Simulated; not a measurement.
# LiCl2, PBE: a self-consistent calculation at fixed positions

Program: an electronic-structure code (development build), plane waves with its own PAW datasets. The cell is a known structure type with other elements put in, then strained and with its atoms displaced. It was generated, and needn't be a real material.

## Input

Lengths are in Å, energies in eV and positions fractional. Keys for the starting density, mixing and convergence are left out.

```yaml
crystal:
  lattice:
    - [3.633784, 0.016629, -0.000212]
    - [-1.80249, 3.100066, -0.039368]
    - [-0.009936, -2.144261, 5.803086]
  atoms:
    - { symbol: Li, position: [0.027968, 0.011857, 0.00834] }
    - { symbol: Cl, position: [0.287207, 0.584221, 0.737166] }
    - { symbol: Cl, position: [0.736219, 0.437663, 0.271151] }
kpoints:
  mp_grid: { grid: [6, 6, 3], shift: [0.0, 0.0, 0.0] }
magnetization:
  spin_polarized: false
scf:
  occupations: { method: fermi_dirac }
  lower_state_search: "off"
hamiltonian:
  pseudopotentials: { kind: paw }
  xc: pbe
basis:
  ecutwfc: 420
```

## Result

- Free energy: -2366.2222 eV per cell, -788.7407 eV per atom (its zero depends on the PAW datasets)
- Energy extrapolated to zero smearing: -2366.1459 eV per cell
- Valence electrons: 17
- k-points at the start of the run: 56
- Spin: not polarised

Electrons near each atom are the smooth valence density's integral over a sphere (radii in Å: Li 1.40, Cl 1.28). The spheres may overlap, only waves up to 11 Å⁻¹ are summed, and the values aren't ionic charges.

| Atom | Electrons |
|---|---|
| Li 1 | 2.67 |
| Cl 2 | 6.03 |
| Cl 3 | 6.04 |

Long-wave Fourier components of the smooth valence density, as its integral over the cell times exp(-iG·r), in electrons:

| h k l | d, Å | Re | Im |
|---|---|---|---|
| 0 0 1 | 5.775 | 1.17 | -0.10 |
| 1 0 0 | 3.092 | 0.63 | -0.24 |
| 0 1 -1 | 3.072 | 5.69 | -0.21 |
| 1 -1 0 | 3.068 | -0.33 | -0.19 |
| 1 0 -1 | 2.972 | -4.77 | 0.08 |
| 1 -1 1 | 2.951 | -4.43 | -0.09 |
| 0 1 0 | 2.902 | -4.06 | 0.27 |
| 0 0 2 | 2.888 | -4.68 | 0.15 |
| 0 1 -2 | 2.556 | 5.89 | -0.02 |
| 1 0 1 | 2.532 | 6.76 | -0.89 |
| 1 -1 -1 | 2.519 | 6.63 | 0.02 |
| 1 0 -2 | 2.346 | 3.12 | -0.15 |
| 1 -1 2 | 2.335 | 3.64 | -0.45 |
| 0 1 1 | 2.285 | 0.08 | -0.06 |

This state isn't known to be the ground state.
